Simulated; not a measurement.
# Au2Yb2B2, PBE +U: a self-consistent calculation at fixed positions

Program: an electronic-structure code (development build), plane waves with its own PAW datasets. The cell is a known structure type with other elements put in, at an estimated volume. It was generated, and needn't be a real material.

## Input

Lengths are in Å, energies in eV and positions fractional. Keys for the starting density, mixing and convergence are left out.

```yaml
crystal:
  lattice:
    - [3.84794632, 0.0, 0.0]
    - [-1.92397266, 3.3324213, 0.0]
    - [0.0, 0.0, 7.52246483]
  atoms:
    - { symbol: Au, position: [0.6667, 0.3333, 0.25] }
    - { symbol: Au, position: [0.6667, 0.3333, 0.75] }
    - { symbol: Yb, position: [0.0, 0.0, 0.0] }
    - { symbol: Yb, position: [0.0, 0.0, 0.5] }
    - { symbol: B, position: [0.3333, 0.6667, 0.25] }
    - { symbol: B, position: [0.3333, 0.6667, 0.75] }
kpoints:
  mp_grid: { grid: [5, 5, 3], shift: [0.0, 0.0, 0.0] }
magnetization:
  spin_polarized: true
scf:
  occupations: { method: fermi_dirac }
hamiltonian:
  pseudopotentials: { kind: paw }
  xc: pbe
  hubbard:
    projectors: all-electron-ortho-atomic
    sites: [{ species: Yb, l: f, u_eff: 4.98 }]
basis:
  ecutwfc: 420
```

## Result

- Free energy: -54199.9841 eV per cell, -9033.3307 eV per atom (its zero depends on the PAW datasets)
- Energy extrapolated to zero smearing: -54199.9167 eV per cell
- Valence electrons: 92
- k-points at the start of the run: 18
- Spin: collinear, with every site's spin moment under 0.01 μB

Electrons near each atom are the smooth valence density's integral over a sphere (radii in Å: Au 1.40, Yb 1.40, B 1.15). The spheres may overlap, only waves up to 11 Å⁻¹ are summed, and the values aren't ionic charges.

| Atom | Electrons |
|---|---|
| Au 1 | 18.24 |
| Au 2 | 18.24 |
| Yb 3 | 22.27 |
| Yb 4 | 22.27 |
| B 5 | 2.74 |
| B 6 | 2.74 |

Long-wave Fourier components of the smooth valence density, as its integral over the cell times exp(-iG·r), in electrons:

| h k l | d, Å | Re | Im |
|---|---|---|---|
| 0 0 2 | 3.761 | 5.79 | 0.00 |
| 0 1 0 | 3.332 | 20.8 | -19.2 |
| 1 0 0 | 3.332 | 20.8 | 19.2 |
| 1 -1 0 | 3.332 | 20.8 | -19.2 |
| 0 1 2 | 2.494 | 39.7 | 15.1 |
| 0 1 -2 | 2.494 | 39.7 | 15.1 |
| 1 0 2 | 2.494 | 39.7 | -15.1 |
| 1 0 -2 | 2.494 | 39.7 | -15.1 |
| 1 -1 2 | 2.494 | 39.7 | 15.1 |
| 1 -1 -2 | 2.494 | 39.7 | 15.1 |
| 1 1 0 | 1.924 | 36.6 | 0.00 |
| 1 -2 0 | 1.924 | 36.6 | -0.01 |
| 2 -1 0 | 1.924 | 36.6 | -0.01 |
| 0 0 4 | 1.881 | 35.4 | 0.00 |

This state isn't known to be the ground state.
